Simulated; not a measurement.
# Ni10Eu2, RPBE: a self-consistent calculation at fixed positions

Program: an electronic-structure code (development build), plane waves with its own PAW datasets. The cell is strained, with displaced atoms. It was generated, and needn't be a real material.

## Input

Lengths are in Å, energies in eV and positions fractional. Keys for the starting density, mixing and convergence are left out.

```yaml
crystal:
  lattice:
    - [2.393833, 4.298327, -0.044368]
    - [-2.534652, 4.379629, -0.08148]
    - [0.059303, -0.116106, 7.681789]
  atoms:
    - { symbol: Ni, position: [0.326417, 0.327715, 0.016609] }
    - { symbol: Ni, position: [0.307582, 0.332315, 0.525219] }
    - { symbol: Ni, position: [0.554866, 0.681216, 0.955666] }
    - { symbol: Ni, position: [0.690287, 0.666783, 0.495068] }
    - { symbol: Eu, position: [0.962435, 0.970596, 0.992957] }
    - { symbol: Eu, position: [0.021673, 0.008407, 0.505626] }
    - { symbol: Ni, position: [0.496986, 0.536891, 0.198927] }
    - { symbol: Ni, position: [0.55496, 0.441289, 0.704] }
    - { symbol: Ni, position: [0.440918, 0.01542, 0.267754] }
    - { symbol: Ni, position: [0.510184, 0.00396, 0.744838] }
    - { symbol: Ni, position: [0.05622, 0.451819, 0.260976] }
    - { symbol: Ni, position: [0.073145, 0.497302, 0.748937] }
kpoints:
  mp_grid: { grid: [4, 4, 3], shift: [0.5, 0.5, 0.5] }
magnetization:
  spin_polarized: false
scf:
  occupations: { method: fermi_dirac, width: 0.011 }
  lower_state_search: "off"
hamiltonian:
  pseudopotentials: { kind: paw }
  xc: rpbe
basis:
  ecutwfc: 420
```

## Result

- Free energy: -75985.7405 eV per cell, -6332.1450 eV per atom (its zero depends on the PAW datasets)
- Energy extrapolated to zero smearing: -75985.7265 eV per cell
- Valence electrons: 214
- k-points at the start of the run: 24
- Spin: not polarised

Electrons near each atom are the smooth valence density's integral over a sphere (radii in Å: Ni 1.38, Eu 1.40). The spheres may overlap, only waves up to 11 Å⁻¹ are summed, and the values aren't ionic charges.

| Atom | Electrons |
|---|---|
| Ni 1 | 18.11 |
| Ni 2 | 18.61 |
| Ni 3 | 18.05 |
| Ni 4 | 17.91 |
| Eu 5 | 14.92 |
| Eu 6 | 14.90 |
| Ni 7 | 18.07 |
| Ni 8 | 18.25 |
| Ni 9 | 18.06 |
| Ni 10 | 18.04 |
| Ni 11 | 18.15 |
| Ni 12 | 18.25 |

Long-wave Fourier components of the smooth valence density, as its integral over the cell times exp(-iG·r), in electrons:

| h k l | d, Å | Re | Im |
|---|---|---|---|
| 0 0 1 | 7.679 | -3.78 | 6.63 |
| 0 1 0 | 4.344 | -33.7 | -6.86 |
| 1 1 0 | 4.336 | -32.8 | 1.57 |
| 1 0 0 | 4.225 | -40.3 | -19.3 |
| 0 0 2 | 3.839 | -4.18 | -11.7 |
| 0 1 -1 | 3.826 | -0.55 | 6.82 |
| 1 1 -1 | 3.824 | 25.8 | 2.24 |
| 0 1 1 | 3.737 | 0.34 | 4.52 |
| 1 1 1 | 3.729 | 3.04 | 6.45 |
| 1 0 -1 | 3.704 | 0.57 | -0.90 |
| 1 0 1 | 3.699 | -19.8 | -8.62 |
| 1 1 -2 | 2.917 | 12.2 | 13.2 |
| 0 1 -2 | 2.917 | 28.7 | -7.44 |
| 1 0 -2 | 2.844 | 19.8 | -5.95 |

A later search on this cell and these settings reached a state 2.3 meV per atom lower, so the state above isn't the ground state.
